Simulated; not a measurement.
# TiHf, r2SCAN: a self-consistent calculation at fixed positions

Program: an electronic-structure code (development build), plane waves with its own PAW datasets. The cell is a known structure type with other elements put in, at an estimated volume. It was generated, and needn't be a real material.

## Input

Lengths are in Å, energies in eV and positions fractional. Keys for the starting density, mixing and convergence are left out.

```yaml
crystal:
  lattice:
    - [2.988409, 0.0, 0.0]
    - [0.0, 2.988409, 0.0]
    - [0.0, 0.0, 4.27528]
  atoms:
    - { symbol: Ti, position: [0.0, 0.0, 0.0] }
    - { symbol: Hf, position: [0.5, 0.5, 0.5] }
kpoints:
  mp_grid: { grid: [6, 6, 4], shift: [0.0, 0.0, 0.5] }
magnetization:
  spin_polarized: false
scf:
  occupations: { method: methfessel_paxton, width: 0.0624 }
  lower_state_search: "off"
hamiltonian:
  pseudopotentials: { kind: paw }
  xc: r2scan
basis:
  ecutwfc: 500
```

## Result

- Free energy: -18237.1779 eV per cell, -9118.5890 eV per atom (its zero depends on the PAW datasets)
- Energy extrapolated to zero smearing: -18237.1779 eV per cell
- Valence electrons: 38
- k-points at the start of the run: 20
- Spin: not polarised

Electrons near each atom are the smooth valence density's integral over a sphere (radii in Å: Ti 1.40, Hf 1.40). The spheres may overlap, only waves up to 11 Å⁻¹ are summed, and the values aren't ionic charges.

| Atom | Electrons |
|---|---|
| Ti 1 | 10.89 |
| Hf 2 | 24.14 |

Long-wave Fourier components of the smooth valence density, as its integral over the cell times exp(-iG·r), in electrons:

| h k l | d, Å | Re | Im |
|---|---|---|---|
| 0 0 1 | 4.275 | -11.8 | 0.00 |
| 0 1 0 | 2.988 | -10.1 | 0.00 |
| 1 0 0 | 2.988 | -10.1 | 0.00 |
| 0 1 1 | 2.449 | 20.9 | 0.00 |
| 0 1 -1 | 2.449 | 20.9 | 0.00 |
| 1 0 1 | 2.449 | 20.9 | 0.00 |
| 1 0 -1 | 2.449 | 20.9 | 0.00 |
| 0 0 2 | 2.138 | 18.3 | 0.00 |
| 1 1 0 | 2.113 | 18.1 | 0.00 |
| 1 -1 0 | 2.113 | 18.1 | 0.00 |
| 1 1 1 | 1.894 | -6.92 | 0.00 |
| 1 1 -1 | 1.894 | -6.92 | 0.00 |
| 1 -1 1 | 1.894 | -6.92 | 0.00 |
| 1 -1 -1 | 1.894 | -6.92 | 0.00 |

This state isn't known to be the ground state.
